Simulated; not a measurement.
# Ga2Ba2Zn2Ni, a composed functional +U: a self-consistent calculation at fixed positions

Program: an electronic-structure code (development build), plane waves with its own PAW datasets. The cell is a crystal's, with a point defect. It was generated, and needn't be a real material.

## Input

Lengths are in Å, energies in eV and positions fractional. Keys for the starting density, mixing and convergence are left out.

```yaml
crystal:
  lattice:
    - [2.365351, 4.050229, 0.024338]
    - [-2.290675, 4.007115, -0.041786]
    - [0.13851, -0.021102, 9.795695]
  atoms:
    - { symbol: Ga, position: [0.341078, 0.349161, 0.232861] }
    - { symbol: Ga, position: [0.659792, 0.696025, 0.7507] }
    - { symbol: Ba, position: [0.957742, 0.039839, 0.013376] }
    - { symbol: Ba, position: [0.010815, 0.975483, 0.505222] }
    - { symbol: Zn, position: [0.328436, 0.356209, 0.756424] }
    - { symbol: Zn, position: [0.664598, 0.666286, 0.251067] }
    - { symbol: Ni, position: [0.374495, 0.302041, 0.42795] }
kpoints:
  mp_grid: { grid: [5, 5, 2], shift: [0.0, 0.0, 0.5] }
magnetization:
  spin_polarized: false
scf:
  occupations: { method: fermi_dirac }
  lower_state_search: "off"
hamiltonian:
  pseudopotentials: { kind: paw }
  xc:
    exchange: { pbe: { weight: 1.0, kappa: 0.916, mu: 0.107 } }
    correlation: pbe
  hubbard: { projectors: atomic, sites: [{ species: Ni, l: d, u_eff: 5.94 }] }
basis:
  ecutwfc: 420
```

## Result

- Free energy: -31455.4621 eV per cell, -4493.6374 eV per atom (its zero depends on the PAW datasets)
- Energy extrapolated to zero smearing: -31455.3785 eV per cell
- Valence electrons: 88
- k-points at the start of the run: 25
- Spin: not polarised

Electrons near each atom are the smooth valence density's integral over a sphere (radii in Å: Ga 1.40, Ba 1.40, Zn 1.40, Ni 1.38). The spheres may overlap, only waves up to 11 Å⁻¹ are summed, and the values aren't ionic charges.

| Atom | Electrons |
|---|---|
| Ga 1 | 12.58 |
| Ga 2 | 11.83 |
| Ba 3 | 7.36 |
| Ba 4 | 7.46 |
| Zn 5 | 11.10 |
| Zn 6 | 11.08 |
| Ni 7 | 18.04 |

Eigenvalues of the Hubbard occupation matrices (for one spin):

- Ni 7 3d: 0.94 0.94 0.94 0.95 0.95

Long-wave Fourier components of the smooth valence density, as its integral over the cell times exp(-iG·r), in electrons:

| h k l | d, Å | Re | Im |
|---|---|---|---|
| 0 0 1 | 9.793 | -14.0 | -8.05 |
| 0 0 2 | 4.896 | -20.0 | 9.92 |
| 1 0 0 | 4.063 | -21.3 | -10.2 |
| 1 1 0 | 4.028 | -15.2 | 16.3 |
| 0 1 0 | 3.998 | -15.1 | -13.0 |
| 1 0 1 | 3.783 | 3.33 | 14.8 |
| 0 1 -1 | 3.736 | 12.0 | 6.34 |
| 1 1 -1 | 3.732 | -1.00 | -12.0 |
| 1 0 -1 | 3.723 | 13.8 | 5.03 |
| 1 1 1 | 3.719 | 11.8 | -10.0 |
| 0 1 1 | 3.667 | -5.22 | 13.0 |
| 0 0 3 | 3.264 | -7.20 | -15.1 |
| 1 0 2 | 3.162 | 26.4 | -13.5 |
| 0 1 -2 | 3.138 | 13.3 | -6.87 |

This state isn't known to be the ground state.
